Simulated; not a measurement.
# Sn2LiRh2, LDA: a self-consistent calculation at fixed positions

Program: an electronic-structure code (development build), plane waves with its own PAW datasets. The cell is a known structure type with other elements put in, at an estimated volume. It was generated, and needn't be a real material.

## Input

Lengths are in Å, energies in eV and positions fractional. Keys for the starting density, mixing and convergence are left out.

```yaml
crystal:
  lattice:
    - [0.0, 4.0713456, 0.0]
    - [4.0713456, 0.0, 0.0]
    - [2.0356728, 2.0356728, -5.12477118]
  atoms:
    - { symbol: Sn, position: [0.372, 0.372, 0.256] }
    - { symbol: Sn, position: [0.628, 0.628, 0.744] }
    - { symbol: Li, position: [0.0, 0.0, 0.0] }
    - { symbol: Rh, position: [0.75, 0.25, 0.5], spin: 1, spin_axis: [0.84658, 0.50137, -0.17867] }
    - { symbol: Rh, position: [0.25, 0.75, 0.5], spin: 1, spin_axis: [-0.90735, -0.41845, 0.04027] }
kpoints:
  mp_grid: { grid: [5, 5, 4], shift: [0.5, 0.5, 0.0] }
magnetization:
  noncollinear: true
  spin_orbit: false
scf:
  occupations: { method: cold, width: 0.1935 }
hamiltonian:
  pseudopotentials: { kind: paw }
  xc: lda
basis:
  ecutwfc: 420
```

## Result

- Free energy: -24518.0669 eV per cell, -4903.6134 eV per atom (its zero depends on the PAW datasets)
- Energy extrapolated to zero smearing: -24518.0659 eV per cell
- Valence electrons: 65
- k-points at the start of the run: 33
- Spin: spinor wavefunctions, with every site's spin moment under 0.01 μB

Electrons near each atom are the smooth valence density's integral over a sphere (radii in Å: Sn 1.40, Li 1.40, Rh 1.40). The spheres may overlap, only waves up to 11 Å⁻¹ are summed, and the values aren't ionic charges.

| Atom | Electrons |
|---|---|
| Sn 1 | 13.05 |
| Sn 2 | 13.05 |
| Li 3 | 2.52 |
| Rh 4 | 16.85 |
| Rh 5 | 16.85 |

Long-wave Fourier components of the smooth valence density, as its integral over the cell times exp(-iG·r), in electrons:

| h k l | d, Å | Re | Im |
|---|---|---|---|
| 0 0 1 | 5.125 | -27.3 | 0.00 |
| 0 1 0 | 3.784 | -11.4 | 0.00 |
| 0 1 1 | 3.784 | -11.4 | 0.00 |
| 1 0 0 | 3.784 | -11.4 | 0.00 |
| 1 0 1 | 3.784 | -11.4 | 0.00 |
| 1 1 1 | 2.879 | -3.22 | 0.00 |
| 1 -1 0 | 2.879 | -3.23 | 0.00 |
| 0 1 2 | 2.617 | 12.4 | 0.00 |
| 0 1 -1 | 2.617 | 12.4 | 0.00 |
| 1 0 2 | 2.617 | 12.4 | 0.00 |
| 1 0 -1 | 2.617 | 12.4 | 0.00 |
| 0 0 2 | 2.562 | 5.99 | 0.00 |
| 1 1 0 | 2.510 | 19.2 | 0.00 |
| 1 1 2 | 2.510 | 19.2 | 0.00 |

This state isn't known to be the ground state.
